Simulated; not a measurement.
# AlDyAu2, r2SCAN: a self-consistent calculation at fixed positions

Program: an electronic-structure code (development build), plane waves with its own PAW datasets. The cell is a known structure type with other elements put in, then strained and with its atoms displaced. It was generated, and needn't be a real material.

## Input

Lengths are in Å, energies in eV and positions fractional. Keys for the starting density, mixing and convergence are left out.

```yaml
crystal:
  lattice:
    - [-0.017181, 3.35683, 3.256376]
    - [3.413761, -0.005006, 3.244201]
    - [3.435569, 3.366463, -0.026814]
  atoms:
    - { symbol: Al, position: [0.520803, 0.484848, 0.476306] }
    - { symbol: Dy, position: [0.02045, 0.001275, 6.1e-05] }
    - { symbol: Au, position: [0.247773, 0.247736, 0.248895] }
    - { symbol: Au, position: [0.753728, 0.731867, 0.756008] }
kpoints:
  mp_grid: { grid: [5, 5, 5], shift: [0.5, 0.5, 0.5] }
magnetization:
  spin_polarized: false
scf:
  occupations: { method: gaussian, width: 0.1989 }
hamiltonian:
  pseudopotentials: { kind: paw }
  xc: r2scan
basis:
  ecutwfc: 500
```

## Result

- Free energy: -37483.4118 eV per cell, -9370.8530 eV per atom (its zero depends on the PAW datasets)
- Energy extrapolated to zero smearing: -37483.2908 eV per cell
- Valence electrons: 61
- k-points at the start of the run: 63
- Spin: not polarised

Electrons near each atom are the smooth valence density's integral over a sphere (radii in Å: Al 1.40, Dy 1.40, Au 1.40). The spheres may overlap, only waves up to 11 Å⁻¹ are summed, and the values aren't ionic charges.

| Atom | Electrons |
|---|---|
| Al 1 | 1.95 |
| Dy 2 | 18.01 |
| Au 3 | 18.00 |
| Au 4 | 18.00 |

Long-wave Fourier components of the smooth valence density, as its integral over the cell times exp(-iG·r), in electrons:

| h k l | d, Å | Re | Im |
|---|---|---|---|
| 0 0 1 | 3.893 | 14.3 | -0.18 |
| 1 0 0 | 3.877 | 14.1 | -1.76 |
| 0 1 0 | 3.859 | 12.3 | -0.32 |
| 1 1 1 | 3.851 | 13.8 | -2.13 |
| 0 1 1 | 3.433 | -11.5 | -1.19 |
| 1 0 1 | 3.364 | -11.5 | -1.23 |
| 1 1 0 | 3.264 | -11.3 | -3.36 |
| 1 1 2 | 2.404 | 28.9 | -0.90 |
| 1 -1 0 | 2.401 | 28.8 | -2.53 |
| 1 0 -1 | 2.379 | 28.5 | -1.13 |
| 1 2 1 | 2.352 | 28.0 | 0.46 |
| 0 1 -1 | 2.348 | 28.1 | 1.35 |
| 2 1 1 | 2.337 | 27.6 | -1.96 |
| 0 1 2 | 2.065 | 9.18 | -0.04 |

This state isn't known to be the ground state.
